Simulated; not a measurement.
# O2Cs2Cu2, PBE +U: a self-consistent calculation at fixed positions

Program: an electronic-structure code (development build), plane waves with its own PAW datasets. The cell matches entry 1536681 of the Crystallography Open Database, at 1.016 times its volume per atom.

## Input

Lengths are in Å, energies in eV and positions fractional. Keys for the starting density, mixing and convergence are left out.

```yaml
crystal:
  lattice:
    - [-5.11268381, 0.0, 0.0]
    - [0.0, -5.14585694, 2.96497461]
    - [0.0, 5.14585694, 2.96497461]
  atoms:
    - { symbol: O, position: [0.75, 0.1337, 0.8679] }
    - { symbol: O, position: [0.25, 0.8679, 0.1337] }
    - { symbol: Cs, position: [0.75, 0.6725, 0.3275] }
    - { symbol: Cs, position: [0.25, 0.3275, 0.6725] }
    - { symbol: Cu, position: [0.0, 0.0062, 0.0062] }
    - { symbol: Cu, position: [0.5, 0.0062, 0.0062] }
kpoints:
  mp_grid: { grid: [4, 4, 4], shift: [0.0, 0.5, 0.5] }
magnetization:
  spin_polarized: true
scf:
  occupations: { method: fermi_dirac }
hamiltonian:
  pseudopotentials: { kind: paw }
  xc: pbe
  hubbard:
    projectors: all-electron-ortho-atomic
    sites: [{ species: Cu, l: d, u: 4.5, j: 0.79 }]
basis:
  ecutwfc: 420
```

## Result

- Free energy: -25726.4373 eV per cell, -4287.7396 eV per atom (its zero depends on the PAW datasets)
- Energy extrapolated to zero smearing: -25726.4373 eV per cell
- Valence electrons: 68
- k-points at the start of the run: 18
- Spin: collinear, with every site's spin moment under 0.01 μB

Electrons near each atom are the smooth valence density's integral over a sphere (radii in Å: O 0.95, Cs 1.40, Cu 1.40). The spheres may overlap, only waves up to 11 Å⁻¹ are summed, and the values aren't ionic charges.

| Atom | Electrons |
|---|---|
| O 1 | 5.60 |
| O 2 | 5.60 |
| Cs 3 | 6.71 |
| Cs 4 | 6.71 |
| Cu 5 | 19.05 |
| Cu 6 | 19.05 |

Long-wave Fourier components of the smooth valence density, as the integral over the cell of the density times exp(-iG·r), in electrons:

| h k l | d, Å | Re | Im |
|---|---|---|---|
| 0 1 -1 | 5.146 | 26.4 | 0.00 |
| 0 0 1 | 5.138 | 36.4 | -1.38 |
| 0 1 0 | 5.138 | 36.4 | -1.38 |
| 1 1 -1 | 3.627 | 16.9 | 0.00 |
| 1 -1 1 | 3.627 | -16.9 | 0.00 |
| 1 0 1 | 3.624 | -0.13 | 0.03 |
| 1 0 -1 | 3.624 | 0.13 | 0.03 |
| 1 1 0 | 3.624 | 0.13 | -0.03 |
| 1 -1 0 | 3.624 | -0.13 | -0.03 |
| 0 1 -2 | 2.970 | 27.5 | 1.10 |
| 0 2 -1 | 2.970 | 27.5 | -1.10 |
| 0 1 1 | 2.965 | 43.5 | -2.34 |
| 0 2 -2 | 2.573 | 17.6 | 0.00 |
| 0 0 2 | 2.569 | 23.7 | -2.08 |

This state isn't known to be the ground state.
